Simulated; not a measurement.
# SCdO3, a composed functional: a self-consistent calculation at fixed positions

Program: an electronic-structure code (development build), plane waves with its own PAW datasets. The cell is a crystal's, with a point defect. It was generated, and needn't be a real material.

## Input

Lengths are in Å, energies in eV and positions fractional. Keys for the starting density, mixing and convergence are left out.

```yaml
crystal:
  lattice:
    - [3.981468, -0.038964, 0.113211]
    - [-0.038964, 3.951315, -0.019331]
    - [0.113211, -0.019331, 4.038762]
  atoms:
    - { symbol: S, position: [0.001069, 0.052972, 0.995953] }
    - { symbol: Cd, position: [0.481447, 0.491048, 0.505268] }
    - { symbol: O, position: [0.500423, 0.033906, 0.966927] }
    - { symbol: O, position: [0.963528, 0.464372, 0.995089] }
    - { symbol: O, position: [0.991992, 0.975536, 0.521911] }
kpoints:
  mp_grid: { grid: [5, 5, 5], shift: [0.0, 0.5, 0.0] }
magnetization:
  spin_polarized: false
scf:
  occupations: { method: fermi_dirac }
  lower_state_search: "off"
hamiltonian:
  pseudopotentials: { kind: paw }
  xc: { exchange: r2scan, correlation: pbesol }
basis:
  ecutwfc: 500
```

## Result

- Free energy: -10889.1956 eV per cell, -2177.8391 eV per atom (its zero depends on the PAW datasets)
- Energy extrapolated to zero smearing: -10889.1944 eV per cell
- Valence electrons: 44
- k-points at the start of the run: 63
- Spin: not polarised

Electrons near each atom are the smooth valence density's integral over a sphere (radii in Å: S 1.32, Cd 1.40, O 0.95). The spheres may overlap, only waves up to 11 Å⁻¹ are summed, and the values aren't ionic charges.

| Atom | Electrons |
|---|---|
| S 1 | 5.86 |
| Cd 2 | 18.22 |
| O 3 | 5.59 |
| O 4 | 5.76 |
| O 5 | 5.56 |

Long-wave Fourier components of the smooth valence density, as the integral over the cell of the density times exp(-iG·r), in electrons:

| h k l | d, Å | Re | Im |
|---|---|---|---|
| 0 0 1 | 4.034 | -7.11 | 2.51 |
| 1 0 0 | 3.976 | -7.08 | -0.40 |
| 0 1 0 | 3.951 | -7.16 | -3.33 |
| 1 0 1 | 2.915 | 10.8 | 1.69 |
| 0 1 -1 | 2.835 | 10.3 | -3.29 |
| 1 -1 0 | 2.830 | 10.6 | -0.01 |
| 0 1 1 | 2.810 | 10.6 | -1.48 |
| 1 1 0 | 2.776 | 10.6 | 1.50 |
| 1 0 -1 | 2.755 | 10.3 | 2.80 |
| 1 -1 1 | 2.369 | -20.5 | -0.64 |
| 1 1 1 | 2.323 | -20.0 | -3.82 |
| 1 -1 -1 | 2.268 | -20.0 | -0.68 |
| 1 1 -1 | 2.252 | -18.9 | -3.71 |
| 0 0 2 | 2.017 | 19.0 | -0.11 |

This state isn't known to be the ground state.
